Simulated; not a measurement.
# Cl4S4Hg6, a composed functional: a self-consistent calculation at fixed positions

Program: an electronic-structure code (development build), plane waves with its own PAW datasets. The cell is disordered. It was generated, and needn't be a real material.

## Input

Lengths are in Å, energies in eV and positions fractional. Keys for the starting density, mixing and convergence are left out.

```yaml
crystal:
  lattice:
    - [7.118263, -2.378398, 0.507557]
    - [0.693135, 7.136472, 0.448856]
    - [-0.029987, 0.359705, 7.404106]
  atoms:
    - { symbol: Cl, position: [0.961353, 0.072617, 0.102462] }
    - { symbol: Cl, position: [0.278843, 0.4894, 0.022364] }
    - { symbol: Cl, position: [0.600153, 0.344322, 0.001106] }
    - { symbol: Cl, position: [0.841611, 0.005988, 0.476705] }
    - { symbol: S, position: [0.702644, 0.806993, 0.893774] }
    - { symbol: S, position: [0.577681, 0.533006, 0.644869] }
    - { symbol: S, position: [0.181594, 0.458269, 0.405451] }
    - { symbol: S, position: [0.232845, 0.875265, 0.990757] }
    - { symbol: Hg, position: [0.529812, 0.770459, 0.285882] }
    - { symbol: Hg, position: [0.890432, 0.603453, 0.192555] }
    - { symbol: Hg, position: [0.11495, 0.778862, 0.618618] }
    - { symbol: Hg, position: [0.512063, 0.091528, 0.681214] }
    - { symbol: Hg, position: [0.317251, 0.119492, 0.297627] }
    - { symbol: Hg, position: [0.926583, 0.323064, 0.751383] }
kpoints:
  mp_grid: { grid: [3, 3, 3], shift: [0.5, 0.0, 0.0] }
magnetization:
  spin_polarized: false
scf:
  occupations: { method: gaussian, width: 0.0554 }
  lower_state_search: "off"
hamiltonian:
  pseudopotentials: { kind: paw }
  xc: { exchange: r2scan, correlation: pbesol }
basis:
  ecutwfc: 500
```

## Result

- Free energy: -91026.7563 eV per cell, -6501.9112 eV per atom (its zero depends on the PAW datasets)
- Energy extrapolated to zero smearing: -91026.7454 eV per cell
- Valence electrons: 172
- k-points at the start of the run: 14
- Spin: not polarised

Electrons near each atom are the smooth valence density's integral over a sphere (radii in Å: Cl 1.28, S 1.32, Hg 1.40). The spheres may overlap, only waves up to 11 Å⁻¹ are summed, and the values aren't ionic charges.

| Atom | Electrons |
|---|---|
| Cl 1 | 6.07 |
| Cl 2 | 6.08 |
| Cl 3 | 6.13 |
| Cl 4 | 6.13 |
| S 5 | 4.87 |
| S 6 | 4.86 |
| S 7 | 4.92 |
| S 8 | 4.89 |
| Hg 9 | 18.31 |
| Hg 10 | 18.29 |
| Hg 11 | 18.35 |
| Hg 12 | 18.33 |
| Hg 13 | 18.36 |
| Hg 14 | 18.28 |

Long-wave Fourier components of the smooth valence density, as its integral over the cell times exp(-iG·r), in electrons:

| h k l | d, Å | Re | Im |
|---|---|---|---|
| 0 0 1 | 7.347 | -10.9 | -5.94 |
| 1 0 0 | 7.320 | 0.40 | -2.39 |
| 0 1 0 | 6.956 | 9.09 | 7.92 |
| 1 -1 0 | 5.729 | -21.9 | -17.3 |
| 0 1 1 | 5.396 | 4.73 | -1.91 |
| 1 0 1 | 5.390 | -4.17 | 21.0 |
| 1 0 -1 | 5.003 | 12.4 | 0.21 |
| 0 1 -1 | 4.765 | -36.5 | -8.02 |
| 1 -1 -1 | 4.617 | 10.2 | 33.8 |
| 1 1 0 | 4.556 | -22.5 | -10.0 |
| 1 -1 1 | 4.425 | 6.69 | -27.6 |
| 1 1 1 | 4.114 | -13.3 | 20.0 |
| 0 0 2 | 3.674 | -39.1 | -20.9 |
| 1 1 -1 | 3.668 | 17.1 | -33.0 |

This state isn't known to be the ground state.
